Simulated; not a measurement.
# K4ZnP2, a composed functional: a self-consistent calculation at fixed positions

Program: an electronic-structure code (development build), plane waves with its own PAW datasets. The cell is a known structure type with other elements put in, then strained and with its atoms displaced. It was generated, and needn't be a real material.

## Input

Lengths are in Å, energies in eV and positions fractional. Keys for the starting density, mixing and convergence are left out.

```yaml
crystal:
  lattice:
    - [5.610672, -0.108249, 0.00048]
    - [2.711187, 4.987786, 0.040692]
    - [2.774704, 1.699214, 9.030786]
  atoms:
    - { symbol: K, position: [0.772422, 0.787647, 0.633277] }
    - { symbol: K, position: [0.212134, 0.220315, 0.367026] }
    - { symbol: K, position: [0.620625, 0.611611, 0.159875] }
    - { symbol: K, position: [0.392989, 0.395623, 0.832747] }
    - { symbol: Zn, position: [0.992924, 0.000938, 0.999016] }
    - { symbol: P, position: [0.90643, 0.918591, 0.257202] }
    - { symbol: P, position: [0.098413, 0.064855, 0.755228] }
kpoints:
  mp_grid: { grid: [4, 4, 2], shift: [0.0, 0.5, 0.0] }
magnetization:
  spin_polarized: false
scf:
  occupations: { method: fermi_dirac }
  lower_state_search: "off"
hamiltonian:
  pseudopotentials: { kind: paw }
  xc: { exchange: rpw86, correlation: vwn5 }
basis:
  ecutwfc: 420
```

## Result

- Free energy: -11260.4647 eV per cell, -1608.6378 eV per atom (its zero depends on the PAW datasets)
- Energy extrapolated to zero smearing: -11260.4637 eV per cell
- Valence electrons: 58
- k-points at the start of the run: 16
- Spin: not polarised

Electrons near each atom are the smooth valence density's integral over a sphere (radii in Å: K 1.40, Zn 1.40, P 1.39). The spheres may overlap, only waves up to 11 Å⁻¹ are summed, and the values aren't ionic charges.

| Atom | Electrons |
|---|---|
| K 1 | 7.83 |
| K 2 | 7.83 |
| K 3 | 7.84 |
| K 4 | 7.85 |
| Zn 5 | 11.40 |
| P 6 | 4.37 |
| P 7 | 4.46 |

Long-wave Fourier components of the smooth valence density, as its integral over the cell times exp(-iG·r), in electrons:

| h k l | d, Å | Re | Im |
|---|---|---|---|
| 0 0 1 | 9.016 | 8.85 | 0.25 |
| 0 1 0 | 4.939 | 9.28 | 0.47 |
| 1 0 0 | 4.905 | 8.72 | 0.94 |
| 1 1 1 | 4.755 | 10.8 | 0.97 |
| 0 1 1 | 4.747 | 3.47 | 0.36 |
| 1 0 1 | 4.663 | 4.94 | -0.29 |
| 1 1 0 | 4.531 | 3.52 | 0.06 |
| 0 0 2 | 4.508 | -4.75 | 0.42 |
| 1 0 -1 | 4.025 | 1.71 | 1.43 |
| 0 1 -1 | 4.010 | 2.44 | 0.00 |
| 1 1 2 | 3.942 | 0.72 | 0.96 |
| 0 1 2 | 3.717 | 26.6 | 0.15 |
| 1 0 2 | 3.651 | 27.1 | 1.50 |
| 1 1 -1 | 3.585 | 26.1 | -0.75 |

This state isn't known to be the ground state.
